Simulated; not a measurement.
# LaBAl4, PBE: a self-consistent calculation at fixed positions

Program: an electronic-structure code (development build), plane waves with its own PAW datasets. The cell is a known structure type with other elements put in, then strained and with its atoms displaced. It was generated, and needn't be a real material.

## Input

Lengths are in Å, energies in eV and positions fractional. Keys for the starting density, mixing and convergence are left out.

```yaml
crystal:
  lattice:
    - [4.276589, 0.021569, 0.002364]
    - [0.021569, 4.27584, -0.02433]
    - [0.003178, -0.032714, 5.734307]
  atoms:
    - { symbol: La, position: [0.9962, 0.007778, 0.490643] }
    - { symbol: B, position: [0.956785, 0.978256, 0.984056] }
    - { symbol: Al, position: [0.542514, 0.488374, 0.276452] }
    - { symbol: Al, position: [0.515016, 0.527541, 0.726566] }
    - { symbol: Al, position: [0.932335, 0.509105, 0.03774] }
    - { symbol: Al, position: [0.538536, 0.022976, 0.003128] }
kpoints:
  mp_grid: { grid: [4, 4, 3], shift: [0.0, 0.5, 0.0] }
magnetization:
  spin_polarized: false
scf:
  occupations: { method: gaussian, width: 0.0277 }
  lower_state_search: "off"
hamiltonian:
  pseudopotentials: { kind: paw }
  xc: pbe
basis:
  ecutwfc: 420
```

## Result

- Free energy: -8553.8849 eV per cell, -1425.6475 eV per atom (its zero depends on the PAW datasets)
- Energy extrapolated to zero smearing: -8553.8841 eV per cell
- Valence electrons: 26
- k-points at the start of the run: 24
- Spin: not polarised

Electrons near each atom are the smooth valence density's integral over a sphere (radii in Å: La 1.40, B 1.15, Al 1.40). The spheres may overlap, only waves up to 11 Å⁻¹ are summed, and the values aren't ionic charges.

| Atom | Electrons |
|---|---|
| La 1 | 8.27 |
| B 2 | 2.95 |
| Al 3 | 2.44 |
| Al 4 | 2.18 |
| Al 5 | 2.64 |
| Al 6 | 2.67 |

Long-wave Fourier components of the smooth valence density, as its integral over the cell times exp(-iG·r), in electrons:

| h k l | d, Å | Re | Im |
|---|---|---|---|
| 0 0 1 | 5.734 | -2.32 | -0.77 |
| 1 0 0 | 4.276 | 5.71 | 2.25 |
| 0 1 0 | 4.276 | 5.82 | -0.02 |
| 0 1 -1 | 3.446 | -2.71 | 0.28 |
| 1 0 1 | 3.430 | -2.82 | 0.63 |
| 1 0 -1 | 3.426 | -3.25 | 1.26 |
| 0 1 1 | 3.409 | -3.13 | 0.51 |
| 1 1 0 | 3.039 | 5.52 | 0.25 |
| 1 -1 0 | 3.008 | 5.49 | 0.07 |
| 0 0 2 | 2.867 | 4.90 | 0.50 |
| 1 1 -1 | 2.693 | -2.60 | 0.66 |
| 1 1 1 | 2.677 | -2.72 | 0.61 |
| 1 -1 1 | 2.674 | -2.73 | -0.15 |
| 1 -1 -1 | 2.654 | -2.27 | -0.17 |

This state isn't known to be the ground state.
